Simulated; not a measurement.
# Ta2Te6Be2, r2SCAN: a self-consistent calculation at fixed positions

Program: an electronic-structure code (development build), plane waves with its own PAW datasets. The cell is a known structure type with other elements put in, then strained and with its atoms displaced. It was generated, and needn't be a real material.

## Input

Lengths are in Å, energies in eV and positions fractional. Keys for the starting density, mixing and convergence are left out.

```yaml
crystal:
  lattice:
    - [7.464231, 0.081846, -0.026127]
    - [0.040055, 3.608369, -0.08118]
    - [-3.32939, -0.246963, 9.528845]
  atoms:
    - { symbol: Ta, position: [0.338875, 0.33498, 0.305228] }
    - { symbol: Ta, position: [0.670993, 0.861348, 0.691719] }
    - { symbol: Te, position: [0.939134, 0.361385, 0.194596] }
    - { symbol: Te, position: [0.055321, 0.868171, 0.814118] }
    - { symbol: Te, position: [0.488296, 0.860558, 0.153824] }
    - { symbol: Te, position: [0.519313, 0.358393, 0.844207] }
    - { symbol: Te, position: [0.717286, 0.356831, 0.497223] }
    - { symbol: Te, position: [0.275478, 0.877444, 0.497103] }
    - { symbol: Be, position: [0.108813, 0.870518, 0.093811] }
    - { symbol: Be, position: [0.885541, 0.362935, 0.904406] }
kpoints:
  mp_grid: { grid: [3, 5, 2], shift: [0.5, 0.0, 0.5] }
magnetization:
  spin_polarized: false
scf:
  occupations: { method: fermi_dirac }
  lower_state_search: "off"
hamiltonian:
  pseudopotentials: { kind: paw }
  xc: r2scan
basis:
  ecutwfc: 500
```

## Result

- Free energy: -62045.7900 eV per cell, -6204.5790 eV per atom (its zero depends on the PAW datasets)
- Energy extrapolated to zero smearing: -62045.6959 eV per cell
- Valence electrons: 126
- k-points at the start of the run: 15
- Spin: not polarised

Electrons near each atom are the smooth valence density's integral over a sphere (radii in Å: Ta 1.40, Te 1.40, Be 1.31). The spheres may overlap, only waves up to 11 Å⁻¹ are summed, and the values aren't ionic charges.

| Atom | Electrons |
|---|---|
| Ta 1 | 11.11 |
| Ta 2 | 11.13 |
| Te 3 | 14.13 |
| Te 4 | 14.19 |
| Te 5 | 14.14 |
| Te 6 | 14.14 |
| Te 7 | 14.25 |
| Te 8 | 14.21 |
| Be 9 | 1.65 |
| Be 10 | 1.71 |

Long-wave Fourier components of the smooth valence density, as its integral over the cell times exp(-iG·r), in electrons:

| h k l | d, Å | Re | Im |
|---|---|---|---|
| 0 0 1 | 9.510 | -7.66 | -0.80 |
| 1 0 0 | 7.038 | -15.9 | 1.42 |
| 1 0 -1 | 6.851 | 16.9 | -0.38 |
| 1 0 1 | 4.927 | -6.38 | 0.58 |
| 0 0 2 | 4.755 | -16.0 | 1.53 |
| 1 0 -2 | 4.739 | -17.9 | -1.84 |
| 2 0 -1 | 3.728 | 12.4 | 0.42 |
| 0 1 0 | 3.605 | 2.64 | -2.15 |
| 2 0 0 | 3.519 | 9.49 | -0.86 |
| 1 0 2 | 3.444 | 6.58 | -0.12 |
| 2 0 -2 | 3.425 | -36.1 | -2.49 |
| 0 1 -1 | 3.422 | 11.3 | -8.03 |
| 1 0 -3 | 3.336 | -2.13 | -1.65 |
| 0 1 1 | 3.322 | -12.6 | 10.4 |

This state isn't known to be the ground state.
